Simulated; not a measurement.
# Sn3NiSr, PBE with spin-orbit coupling: a self-consistent calculation at fixed positions

Program: an electronic-structure code (development build), plane waves with its own PAW datasets. The cell is strained, with displaced atoms. It was generated, and needn't be a real material.

## Input

Lengths are in Å, energies in eV and positions fractional. Keys for the starting density, mixing and convergence are left out.

```yaml
crystal:
  lattice:
    - [-0.029644, 4.777978, -0.018637]
    - [4.835347, -0.029644, -0.010834]
    - [2.415286, 2.395557, -5.588941]
  atoms:
    - { symbol: Sn, position: [0.748449, 0.24791, 0.497892] }
    - { symbol: Sn, position: [0.246554, 0.754772, 0.502603] }
    - { symbol: Sn, position: [0.428036, 0.423149, 0.146999] }
    - { symbol: Ni, position: [0.651859, 0.650152, 0.691482] }
    - { symbol: Sr, position: [0.998229, 0.005941, 0.992121] }
kpoints:
  mp_grid: { grid: [4, 4, 3], shift: [0.0, 0.0, 0.5] }
magnetization:
  noncollinear: true
  spin_orbit: true
scf:
  occupations: { method: fermi_dirac, width: 0.0112 }
hamiltonian:
  pseudopotentials: { kind: paw_fr }
  xc: pbe
basis:
  ecutwfc: 420
```

## Result

- Free energy: -27466.1719 eV per cell, -5493.2344 eV per atom (its zero depends on the PAW datasets)
- Energy extrapolated to zero smearing: -27466.1715 eV per cell
- Valence electrons: 70
- k-points at the start of the run: 26
- Spin: spinor wavefunctions, with every site's spin moment under 0.01 μB

Electrons near each atom are the smooth valence density's integral over a sphere (radii in Å: Sn 1.40, Ni 1.38, Sr 1.40). The spheres may overlap, only waves up to 11 Å⁻¹ are summed, and the values aren't ionic charges.

| Atom | Electrons |
|---|---|
| Sn 1 | 12.26 |
| Sn 2 | 12.27 |
| Sn 3 | 12.30 |
| Ni 4 | 17.64 |
| Sr 5 | 8.01 |

Long-wave Fourier components of the smooth valence density, as the integral over the cell of the density times exp(-iG·r), in electrons:

| h k l | d, Å | Re | Im |
|---|---|---|---|
| 0 0 1 | 5.574 | -14.7 | 6.50 |
| 0 1 1 | 4.443 | -12.4 | -8.61 |
| 0 1 0 | 4.428 | -11.6 | 7.58 |
| 1 0 1 | 4.404 | -11.4 | -7.90 |
| 1 0 0 | 4.379 | -11.9 | 8.28 |
| 1 -1 0 | 3.420 | 10.7 | -0.61 |
| 1 1 1 | 3.378 | 10.6 | 0.71 |
| 0 1 2 | 2.953 | 16.9 | 5.35 |
| 1 0 2 | 2.944 | 15.9 | 5.46 |
| 0 1 -1 | 2.940 | 16.1 | -4.82 |
| 1 0 -1 | 2.922 | 15.6 | -4.68 |
| 1 -1 1 | 2.918 | 20.2 | 6.91 |
| 1 -1 -1 | 2.912 | 20.2 | -5.90 |
| 1 1 2 | 2.900 | 19.6 | 6.43 |

This state isn't known to be the ground state.
